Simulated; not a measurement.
# K2OsCl6, PBE: a self-consistent calculation at fixed positions

Program: an electronic-structure code (development build), plane waves with its own PAW datasets. The cell is strained, with displaced atoms. It was generated, and needn't be a real material.

## Input

Lengths are in Å, energies in eV and positions fractional. Keys for the starting density, mixing and convergence are left out.

```yaml
crystal:
  lattice:
    - [-0.006433, 4.839823, 4.813706]
    - [4.867537, -0.026742, 4.834015]
    - [4.842263, 4.834857, -0.001468]
  atoms:
    - { symbol: K, position: [0.24474, 0.254279, 0.272455] }
    - { symbol: K, position: [0.755117, 0.735954, 0.736761] }
    - { symbol: Os, position: [0.977059, 0.001196, 0.025735] }
    - { symbol: Cl, position: [0.752492, 0.219893, 0.237514] }
    - { symbol: Cl, position: [0.270902, 0.735149, 0.253454] }
    - { symbol: Cl, position: [0.219647, 0.75551, 0.762726] }
    - { symbol: Cl, position: [0.739686, 0.252502, 0.78465] }
    - { symbol: Cl, position: [0.224782, 0.23816, 0.768436] }
    - { symbol: Cl, position: [0.737245, 0.765757, 0.228632] }
kpoints:
  mp_grid: { grid: [3, 3, 3], shift: [0.5, 0.0, 0.5] }
magnetization:
  spin_polarized: false
scf:
  occupations: { method: fermi_dirac }
  lower_state_search: "off"
hamiltonian:
  pseudopotentials: { kind: paw }
  xc: pbe
basis:
  ecutwfc: 420
```

## Result

- Free energy: -20946.5871 eV per cell, -2327.3986 eV per atom (its zero depends on the PAW datasets)
- Energy extrapolated to zero smearing: -20946.4466 eV per cell
- Valence electrons: 76
- k-points at the start of the run: 14
- Spin: not polarised

Electrons near each atom are the smooth valence density's integral over a sphere (radii in Å: K 1.40, Os 1.40, Cl 1.28). The spheres may overlap, only waves up to 11 Å⁻¹ are summed, and the values aren't ionic charges.

| Atom | Electrons |
|---|---|
| K 1 | 7.80 |
| K 2 | 7.80 |
| Os 3 | 15.03 |
| Cl 4 | 6.46 |
| Cl 5 | 6.18 |
| Cl 6 | 6.21 |
| Cl 7 | 6.27 |
| Cl 8 | 6.26 |
| Cl 9 | 6.27 |

Long-wave Fourier components of the smooth valence density, as the integral over the cell of the density times exp(-iG·r), in electrons:

| h k l | d, Å | Re | Im |
|---|---|---|---|
| 0 1 0 | 5.622 | 14.1 | 0.05 |
| 1 0 0 | 5.590 | 14.1 | 1.96 |
| 0 0 1 | 5.583 | 14.9 | -2.12 |
| 1 1 1 | 5.580 | 16.8 | -0.17 |
| 0 1 1 | 4.858 | 9.72 | -3.85 |
| 1 0 1 | 4.851 | 9.50 | 4.14 |
| 1 1 0 | 4.824 | 9.44 | 1.97 |
| 1 -1 0 | 3.444 | 13.0 | 2.81 |
| 1 2 1 | 3.430 | 13.1 | -3.40 |
| 0 1 -1 | 3.428 | 13.1 | 1.73 |
| 1 1 2 | 3.421 | 12.8 | -0.61 |
| 1 0 -1 | 3.417 | 12.5 | 2.46 |
| 2 1 1 | 3.413 | 12.8 | 2.55 |
| 0 2 1 | 2.937 | 7.82 | -1.82 |

This state isn't known to be the ground state.
